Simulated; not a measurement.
# YbGe2Pt2, r2SCAN: a self-consistent calculation at fixed positions

Program: an electronic-structure code (development build), plane waves with its own PAW datasets. The cell is a known structure type with other elements put in, at an estimated volume. It was generated, and needn't be a real material.

## Input

Lengths are in Å, energies in eV and positions fractional. Keys for the starting density, mixing and convergence are left out.

```yaml
crystal:
  lattice:
    - [0.0, 4.333955, 0.0]
    - [4.333955, 0.0, 0.0]
    - [2.166977, 2.166977, -5.058692]
  atoms:
    - { symbol: Yb, position: [0.0, 0.0, 0.0] }
    - { symbol: Ge, position: [0.375, 0.375, 0.25] }
    - { symbol: Ge, position: [0.625, 0.625, 0.75] }
    - { symbol: Pt, position: [0.75, 0.25, 0.5] }
    - { symbol: Pt, position: [0.25, 0.75, 0.5] }
kpoints:
  mp_grid: { grid: [5, 5, 4], shift: [0.5, 0.5, 0.5] }
magnetization:
  spin_polarized: false
scf:
  occupations: { method: fermi_dirac }
  lower_state_search: standard
hamiltonian:
  pseudopotentials: { kind: paw }
  xc: r2scan
basis:
  ecutwfc: 500
```

## Result

- Free energy: -47489.3228 eV per cell, -9497.8646 eV per atom (its zero depends on the PAW datasets)
- Energy extrapolated to zero smearing: -47489.2400 eV per cell
- Valence electrons: 88
- k-points at the start of the run: 30
- Spin: not polarised

Electrons near each atom are the smooth valence density's integral over a sphere (radii in Å: Yb 1.40, Ge 1.40, Pt 1.40). The spheres may overlap, only waves up to 11 Å⁻¹ are summed, and the values aren't ionic charges.

| Atom | Electrons |
|---|---|
| Yb 1 | 21.95 |
| Ge 2 | 13.28 |
| Ge 3 | 13.28 |
| Pt 4 | 17.17 |
| Pt 5 | 17.17 |

Long-wave Fourier components of the smooth valence density, as the integral over the cell of the density times exp(-iG·r), in electrons:

| h k l | d, Å | Re | Im |
|---|---|---|---|
| 0 0 1 | 5.059 | -9.44 | 0.00 |
| 0 1 0 | 3.984 | 3.17 | 0.00 |
| 0 1 1 | 3.984 | 3.17 | 0.00 |
| 1 0 0 | 3.984 | 3.17 | 0.00 |
| 1 0 1 | 3.984 | 3.17 | 0.00 |
| 1 1 1 | 3.065 | 13.9 | 0.00 |
| 1 -1 0 | 3.065 | 13.9 | 0.00 |
| 0 1 2 | 2.662 | 27.9 | 0.00 |
| 0 1 -1 | 2.662 | 27.9 | 0.00 |
| 1 0 2 | 2.662 | 27.9 | 0.00 |
| 1 0 -1 | 2.662 | 27.9 | 0.00 |
| 1 1 0 | 2.621 | 34.0 | 0.00 |
| 1 1 2 | 2.621 | 34.0 | 0.00 |
| 1 -1 1 | 2.621 | 34.0 | 0.00 |

This state isn't known to be the ground state.
